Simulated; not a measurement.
# Fe5O6H2, PBE +U: a self-consistent calculation at fixed positions

Program: an electronic-structure code (development build), plane waves with its own PAW datasets. The cell is a known structure type with other elements put in, at an estimated volume. It was generated, and needn't be a real material.

## Input

Lengths are in Å, energies in eV and positions fractional. Keys for the starting density, mixing and convergence are left out.

```yaml
crystal:
  lattice:
    - [2.83490937, 0.0, 0.0]
    - [-1.41745518, 2.455105, 0.0]
    - [0.0, 0.0, 13.98754815]
  atoms:
    - { symbol: Fe, position: [0.6667, 0.3333, 0.1667], spin: 4.0 }
    - { symbol: Fe, position: [0.3333, 0.6667, 0.8333], spin: 4.0 }
    - { symbol: O, position: [0.6667, 0.3333, 0.9167], spin: 0.0 }
    - { symbol: O, position: [0.3333, 0.6667, 0.0833], spin: 0.0 }
    - { symbol: O, position: [0.6667, 0.3333, 0.407], spin: 0.0 }
    - { symbol: O, position: [0.3333, 0.6667, 0.593], spin: 0.0 }
    - { symbol: Fe, position: [0.0, 0.0, 0.0], spin: 4.0 }
    - { symbol: O, position: [0.0, 0.0, 0.7502], spin: 0.0 }
    - { symbol: O, position: [0.0, 0.0, 0.2498], spin: 0.0 }
    - { symbol: H, position: [0.6667, 0.3333, 0.4732], spin: 0.0 }
    - { symbol: H, position: [0.3333, 0.6667, 0.5268], spin: 0.0 }
    - { symbol: Fe, position: [0.3333, 0.6667, 0.3332], spin: 4.0 }
    - { symbol: Fe, position: [0.6667, 0.3333, 0.6668], spin: 4.0 }
kpoints:
  mp_grid: { grid: [7, 7, 2], shift: [0.0, 0.0, 0.0] }
magnetization:
  spin_polarized: true
scf:
  occupations: { method: fermi_dirac }
hamiltonian:
  pseudopotentials: { kind: paw }
  xc: pbe
  hubbard:
    projectors: all-electron-ortho-atomic
    sites: [{ species: Fe, l: d, u: 2.91, j: 0.93 }]
basis:
  ecutwfc: 420
```

## Result

- Free energy: -25828.4124 eV per cell, -1986.8010 eV per atom (its zero depends on the PAW datasets)
- Energy extrapolated to zero smearing: -25828.4123 eV per cell
- Valence electrons: 118
- k-points at the start of the run: 50 (the crystal's symmetry wasn't imposed)
- Spin: collinear, with every site's spin moment under 0.01 μB

Electrons near each atom are the smooth valence density's integral over a sphere (radii in Å: Fe 1.40, O 0.95, H 0.66). The spheres may overlap, only waves up to 11 Å⁻¹ are summed, and the values aren't ionic charges.

| Atom | Electrons |
|---|---|
| Fe 1 | 16.39 |
| Fe 2 | 16.39 |
| O 3 | 5.86 |
| O 4 | 5.86 |
| O 5 | 6.03 |
| O 6 | 6.03 |
| Fe 7 | 16.40 |
| O 8 | 5.87 |
| O 9 | 5.87 |
| H 10 | 1.18 |
| H 11 | 1.18 |
| Fe 12 | 16.64 |
| Fe 13 | 16.64 |

Long-wave Fourier components of the smooth valence density, as its integral over the cell times exp(-iG·r), in electrons:

| h k l | d, Å | Re | Im |
|---|---|---|---|
| 0 0 1 | 13.988 | 14.2 | 0.00 |
| 0 0 2 | 6.994 | -14.5 | 0.00 |
| 0 0 3 | 4.662 | 14.3 | 0.00 |
| 0 0 4 | 3.497 | -13.2 | 0.00 |
| 0 0 5 | 2.797 | 11.4 | 0.00 |
| 0 1 0 | 2.455 | -10.5 | 0.00 |
| 1 -1 0 | 2.455 | -10.5 | 0.00 |
| 1 0 0 | 2.455 | -10.5 | 0.00 |
| 0 1 1 | 2.418 | 9.80 | 0.00 |
| 0 1 -1 | 2.418 | 10.7 | 0.00 |
| 1 -1 1 | 2.418 | 9.82 | 0.00 |
| 1 -1 -1 | 2.418 | 10.7 | 0.00 |
| 1 0 1 | 2.418 | 10.7 | 0.00 |
| 1 0 -1 | 2.418 | 9.82 | 0.00 |

A later search on this cell and these settings reached a state 6.3 meV per atom lower, so the state above isn't the ground state.
